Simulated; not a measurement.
# Cd2Ge2Li4S8, r2SCAN: a self-consistent calculation at fixed positions

Program: an electronic-structure code (development build), plane waves with its own PAW datasets. The cell matches entry 4302973 of the Crystallography Open Database, at 1.012 times its volume per atom.

## Input

Lengths are in Å, energies in eV and positions fractional. Keys for the starting density, mixing and convergence are left out.

```yaml
crystal:
  lattice:
    - [7.767494, 0.0, 0.0]
    - [0.0, 6.876442, 0.0]
    - [0.0, 0.0, 6.393571]
  atoms:
    - { symbol: Cd, position: [0.0, 0.85255, 0.37172] }
    - { symbol: Cd, position: [0.5, 0.14745, 0.87172] }
    - { symbol: Ge, position: [0.5, 0.82613, 0.37507] }
    - { symbol: Ge, position: [0.0, 0.17387, 0.87507] }
    - { symbol: Li, position: [0.7546, 0.6689, 0.877] }
    - { symbol: Li, position: [0.7454, 0.3311, 0.377] }
    - { symbol: Li, position: [0.2454, 0.6689, 0.877] }
    - { symbol: Li, position: [0.2546, 0.3311, 0.377] }
    - { symbol: S, position: [0.0, 0.86589, 0.77174] }
    - { symbol: S, position: [0.5, 0.13411, 0.27174] }
    - { symbol: S, position: [0.72929, 0.66872, 0.25376] }
    - { symbol: S, position: [0.77071, 0.33128, 0.75376] }
    - { symbol: S, position: [0.27071, 0.66872, 0.25376] }
    - { symbol: S, position: [0.22929, 0.33128, 0.75376] }
    - { symbol: S, position: [0.5, 0.80719, 0.72108] }
    - { symbol: S, position: [0.0, 0.19281, 0.22108] }
kpoints:
  mp_grid: { grid: [3, 3, 3], shift: [0.0, 0.5, 0.5] }
magnetization:
  spin_polarized: false
scf:
  occupations: { method: fermi_dirac }
  lower_state_search: "off"
hamiltonian:
  pseudopotentials: { kind: paw }
  xc: r2scan
basis:
  ecutwfc: 500
```

## Result

- Free energy: -33225.2852 eV per cell, -2076.5803 eV per atom (its zero depends on the PAW datasets)
- Energy extrapolated to zero smearing: -33225.2852 eV per cell
- Valence electrons: 128
- k-points at the start of the run: 8
- Spin: not polarised

Electrons near each atom are the smooth valence density's integral over a sphere (radii in Å: Cd 1.40, Ge 1.40, Li 1.40, S 1.32). The spheres may overlap, only waves up to 11 Å⁻¹ are summed, and the values aren't ionic charges.

| Atom | Electrons |
|---|---|
| Cd 1 | 18.70 |
| Cd 2 | 18.70 |
| Ge 3 | 13.35 |
| Ge 4 | 13.35 |
| Li 5 | 2.85 |
| Li 6 | 2.85 |
| Li 7 | 2.85 |
| Li 8 | 2.85 |
| S 9 | 5.42 |
| S 10 | 5.42 |
| S 11 | 5.42 |
| S 12 | 5.42 |
| S 13 | 5.42 |
| S 14 | 5.42 |
| S 15 | 5.44 |
| S 16 | 5.44 |

Long-wave Fourier components of the smooth valence density, as its integral over the cell times exp(-iG·r), in electrons:

| h k l | d, Å | Re | Im |
|---|---|---|---|
| 0 1 0 | 6.876 | 29.0 | 0.00 |
| 1 1 0 | 5.149 | 0.00 | 2.60 |
| 1 -1 0 | 5.149 | 0.00 | -2.60 |
| 1 0 1 | 4.936 | -3.67 | -5.18 |
| 1 0 -1 | 4.936 | -3.67 | 5.18 |
| 0 1 1 | 4.682 | 28.7 | -28.1 |
| 0 1 -1 | 4.682 | -28.7 | -28.1 |
| 1 1 1 | 4.010 | -4.78 | -5.15 |
| 1 1 -1 | 4.010 | -4.78 | 5.15 |
| 1 -1 1 | 4.010 | -4.78 | -5.15 |
| 1 -1 -1 | 4.010 | -4.78 | 5.15 |
| 2 0 0 | 3.884 | 44.2 | 0.00 |
| 0 2 0 | 3.438 | -36.6 | 0.00 |
| 2 1 0 | 3.382 | 43.1 | 0.00 |

This state isn't known to be the ground state.
